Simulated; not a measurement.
# LiRhF6, a composed functional: a self-consistent calculation at fixed positions

Program: an electronic-structure code (development build), plane waves with its own PAW datasets. The cell is a known structure type with other elements put in, at an estimated volume. It was generated, and needn't be a real material.

## Input

Lengths are in Å, energies in eV and positions fractional. Keys for the starting density, mixing and convergence are left out.

```yaml
crystal:
  lattice:
    - [2.535374, 4.391396, 0.0]
    - [-2.535374, 4.391396, 0.0]
    - [-2.535374, 1.463795, 4.550317]
  atoms:
    - { symbol: Li, position: [0.5, 0.0, 0.5] }
    - { symbol: Rh, position: [0.0, 0.0, 0.0] }
    - { symbol: F, position: [0.238, 0.1248, 0.7609] }
    - { symbol: F, position: [0.6372, 0.4771, 0.7609] }
    - { symbol: F, position: [0.8857, 0.8763, 0.7609] }
    - { symbol: F, position: [0.762, 0.8752, 0.2391] }
    - { symbol: F, position: [0.3628, 0.5229, 0.2391] }
    - { symbol: F, position: [0.1143, 0.1237, 0.2391] }
kpoints:
  mp_grid: { grid: [4, 5, 4], shift: [0.5, 0.5, 0.0] }
magnetization:
  spin_polarized: false
scf:
  occupations: { method: fermi_dirac }
  lower_state_search: "off"
hamiltonian:
  pseudopotentials: { kind: paw }
  xc: { exchange: r2scan, correlation: pbe }
basis:
  ecutwfc: 500
```

## Result

- Free energy: -11476.7978 eV per cell, -1434.5997 eV per atom (its zero depends on the PAW datasets)
- Energy extrapolated to zero smearing: -11476.6370 eV per cell
- Valence electrons: 62
- k-points at the start of the run: 40
- Spin: not polarised

Electrons near each atom are the smooth valence density's integral over a sphere (radii in Å: Li 1.40, Rh 1.40, F 0.96). The spheres may overlap, only waves up to 11 Å⁻¹ are summed, and the values aren't ionic charges.

| Atom | Electrons |
|---|---|
| Li 1 | 3.21 |
| Rh 2 | 17.21 |
| F 3 | 6.71 |
| F 4 | 6.71 |
| F 5 | 6.71 |
| F 6 | 6.71 |
| F 7 | 6.71 |
| F 8 | 6.71 |

Long-wave Fourier components of the smooth valence density, as its integral over the cell times exp(-iG·r), in electrons:

| h k l | d, Å | Re | Im |
|---|---|---|---|
| 0 0 1 | 4.550 | 13.6 | 0.00 |
| 0 1 1 | 4.180 | 12.7 | 0.00 |
| 1 1 0 | 4.180 | 12.7 | 0.00 |
| 1 0 0 | 4.180 | 12.7 | 0.00 |
| 0 1 0 | 3.693 | 18.9 | 0.00 |
| 1 1 1 | 3.693 | 18.9 | 0.00 |
| 1 0 -1 | 3.693 | 18.9 | 0.00 |
| 0 1 2 | 2.695 | 6.94 | 0.00 |
| 1 0 1 | 2.695 | 6.94 | 0.00 |
| 1 1 -1 | 2.695 | 6.94 | 0.00 |
| 1 2 1 | 2.535 | -3.13 | 0.00 |
| 2 1 0 | 2.535 | -3.13 | 0.00 |
| 1 -1 -1 | 2.535 | -3.13 | 0.00 |
| 0 1 -1 | 2.319 | 5.35 | 0.00 |

This state isn't known to be the ground state.
